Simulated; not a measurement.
# Na6Al2P4F, PBE: a self-consistent calculation at fixed positions

Program: an electronic-structure code (development build), plane waves with its own PAW datasets. The cell is a crystal's, with a point defect. It was generated, and needn't be a real material.

## Input

Lengths are in Å, energies in eV and positions fractional. Keys for the starting density, mixing and convergence are left out.

```yaml
crystal:
  lattice:
    - [-0.012137, -0.02658, 6.148474]
    - [6.915832, -0.003218, -0.013527]
    - [3.46085, 6.787847, -3.109855]
  atoms:
    - { symbol: Na, position: [0.239075, 0.492359, 0.98254] }
    - { symbol: Na, position: [0.760466, 0.507073, 0.993183] }
    - { symbol: Al, position: [0.28048, 0.974872, 0.018795] }
    - { symbol: Al, position: [0.777676, 0.984925, 0.036645] }
    - { symbol: P, position: [0.072334, 0.122249, 0.173621] }
    - { symbol: P, position: [0.935509, 0.893146, 0.860573] }
    - { symbol: P, position: [0.3941, 0.300109, 0.775038] }
    - { symbol: P, position: [0.604356, 0.700832, 0.194843] }
    - { symbol: Na, position: [0.309263, 0.024401, 0.63041] }
    - { symbol: Na, position: [0.722765, 0.994391, 0.40387] }
    - { symbol: Na, position: [0.190414, 0.612144, 0.391687] }
    - { symbol: Na, position: [0.80674, 0.380897, 0.579894] }
    - { symbol: F, position: [0.843919, 0.703798, 0.67831] }
kpoints:
  mp_grid: { grid: [3, 3, 3], shift: [0.0, 0.5, 0.5] }
magnetization:
  spin_polarized: false
scf:
  occupations: { method: fermi_dirac }
  lower_state_search: "off"
hamiltonian:
  pseudopotentials: { kind: paw }
  xc: pbe
basis:
  ecutwfc: 420
```

## Result

- Free energy: -13829.5809 eV per cell, -1063.8139 eV per atom (its zero depends on the PAW datasets)
- Energy extrapolated to zero smearing: -13829.5058 eV per cell
- Valence electrons: 87
- k-points at the start of the run: 14
- Spin: not polarised

Electrons near each atom are the smooth valence density's integral over a sphere (radii in Å: Na 1.40, Al 1.40, P 1.39, F 0.96). The spheres may overlap, only waves up to 11 Å⁻¹ are summed, and the values aren't ionic charges.

| Atom | Electrons |
|---|---|
| Na 1 | 8.31 |
| Na 2 | 8.33 |
| Al 3 | 2.33 |
| Al 4 | 2.46 |
| P 5 | 4.55 |
| P 6 | 4.60 |
| P 7 | 4.40 |
| P 8 | 4.61 |
| Na 9 | 8.28 |
| Na 10 | 8.29 |
| Na 11 | 8.24 |
| Na 12 | 8.24 |
| F 13 | 6.65 |

Long-wave Fourier components of the smooth valence density, as its integral over the cell times exp(-iG·r), in electrons:

| h k l | d, Å | Re | Im |
|---|---|---|---|
| 0 0 1 | 6.776 | -1.43 | 6.51 |
| 0 1 0 | 6.162 | -6.62 | 5.39 |
| 0 1 1 | 6.158 | -6.17 | -1.65 |
| 1 0 -1 | 5.617 | 0.86 | -4.95 |
| 1 0 0 | 5.581 | 7.11 | 5.79 |
| 1 -1 -1 | 4.604 | -7.22 | -2.21 |
| 1 1 0 | 4.586 | -7.42 | 2.62 |
| 1 -1 -2 | 3.818 | 7.43 | 8.15 |
| 1 1 -1 | 3.810 | -3.42 | 5.28 |
| 1 -1 0 | 3.798 | -1.74 | -4.21 |
| 1 1 1 | 3.786 | 6.11 | -9.21 |
| 0 1 -1 | 3.784 | -15.2 | 0.78 |
| 0 1 2 | 3.780 | -19.5 | -5.43 |
| 1 0 -2 | 3.655 | -1.35 | 2.46 |

This state isn't known to be the ground state.
